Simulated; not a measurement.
# Zn8Cl4Mn4, a composed functional: a self-consistent calculation at fixed positions

Program: an electronic-structure code (development build), plane waves with its own PAW datasets. The cell is disordered. It was generated, and needn't be a real material.

## Input

Lengths are in Å, energies in eV and positions fractional. Keys for the starting density, mixing and convergence are left out.

```yaml
crystal:
  lattice:
    - [5.97804, -0.519434, -0.399187]
    - [-0.334691, 7.961189, 0.632398]
    - [-0.276133, -0.574783, 6.579036]
  atoms:
    - { symbol: Zn, position: [0.697503, 0.387389, 0.941797] }
    - { symbol: Zn, position: [0.667205, 0.160108, 0.242082] }
    - { symbol: Zn, position: [0.915356, 0.719385, 0.759445] }
    - { symbol: Zn, position: [0.146455, 0.477794, 0.917308] }
    - { symbol: Zn, position: [0.827942, 0.241661, 0.619645] }
    - { symbol: Zn, position: [0.569361, 0.97664, 0.750668] }
    - { symbol: Zn, position: [0.997962, 0.665113, 0.374426] }
    - { symbol: Zn, position: [0.082105, 0.068521, 0.385579] }
    - { symbol: Cl, position: [0.668951, 0.509985, 0.554772] }
    - { symbol: Cl, position: [0.287175, 0.239925, 0.120873] }
    - { symbol: Cl, position: [0.316598, 0.699679, 0.671405] }
    - { symbol: Cl, position: [0.259885, 0.800832, 0.017443] }
    - { symbol: Mn, position: [0.25179, 0.384322, 0.528483] }
    - { symbol: Mn, position: [0.520613, 0.600491, 0.196888] }
    - { symbol: Mn, position: [0.833348, 0.885999, 0.08804] }
    - { symbol: Mn, position: [0.135203, 0.049998, 0.79882] }
kpoints:
  mp_grid: { grid: [3, 3, 3], shift: [0.0, 0.0, 0.5] }
magnetization:
  spin_polarized: false
scf:
  occupations: { method: fermi_dirac }
  lower_state_search: "off"
hamiltonian:
  pseudopotentials: { kind: paw }
  xc: { exchange: r2scan, correlation: pbesol }
basis:
  ecutwfc: 500
```

## Result

- Free energy: -46607.0155 eV per cell, -2912.9385 eV per atom (its zero depends on the PAW datasets)
- Energy extrapolated to zero smearing: -46606.8164 eV per cell
- Valence electrons: 184
- k-points at the start of the run: 14
- Spin: not polarised

Electrons near each atom are the smooth valence density's integral over a sphere (radii in Å: Zn 1.40, Cl 1.28, Mn 1.40). The spheres may overlap, only waves up to 11 Å⁻¹ are summed, and the values aren't ionic charges.

| Atom | Electrons |
|---|---|
| Zn 1 | 11.07 |
| Zn 2 | 11.06 |
| Zn 3 | 11.23 |
| Zn 4 | 11.11 |
| Zn 5 | 11.22 |
| Zn 6 | 10.99 |
| Zn 7 | 11.02 |
| Zn 8 | 11.13 |
| Cl 9 | 6.36 |
| Cl 10 | 6.28 |
| Cl 11 | 6.35 |
| Cl 12 | 6.33 |
| Mn 13 | 13.99 |
| Mn 14 | 13.95 |
| Mn 15 | 14.05 |
| Mn 16 | 13.98 |

Long-wave Fourier components of the smooth valence density, as its integral over the cell times exp(-iG·r), in electrons:

| h k l | d, Å | Re | Im |
|---|---|---|---|
| 0 1 0 | 7.921 | -3.26 | -2.01 |
| 0 0 1 | 6.575 | 5.69 | 10.7 |
| 1 0 0 | 5.929 | 17.7 | 3.51 |
| 0 1 -1 | 5.109 | 3.51 | 8.90 |
| 1 -1 0 | 5.085 | 14.2 | 0.94 |
| 0 1 1 | 5.011 | 8.60 | 16.4 |
| 1 0 -1 | 4.645 | -16.7 | -2.56 |
| 1 1 0 | 4.468 | 10.0 | 12.8 |
| 1 0 1 | 4.196 | -0.78 | 19.5 |
| 1 -1 -1 | 4.176 | -1.79 | 12.9 |
| 0 2 0 | 3.960 | 7.82 | -9.91 |
| 1 -1 1 | 3.885 | 3.21 | -20.6 |
| 1 1 -1 | 3.856 | -8.23 | 14.2 |
| 1 1 1 | 3.553 | 10.8 | -7.81 |

This state isn't known to be the ground state.
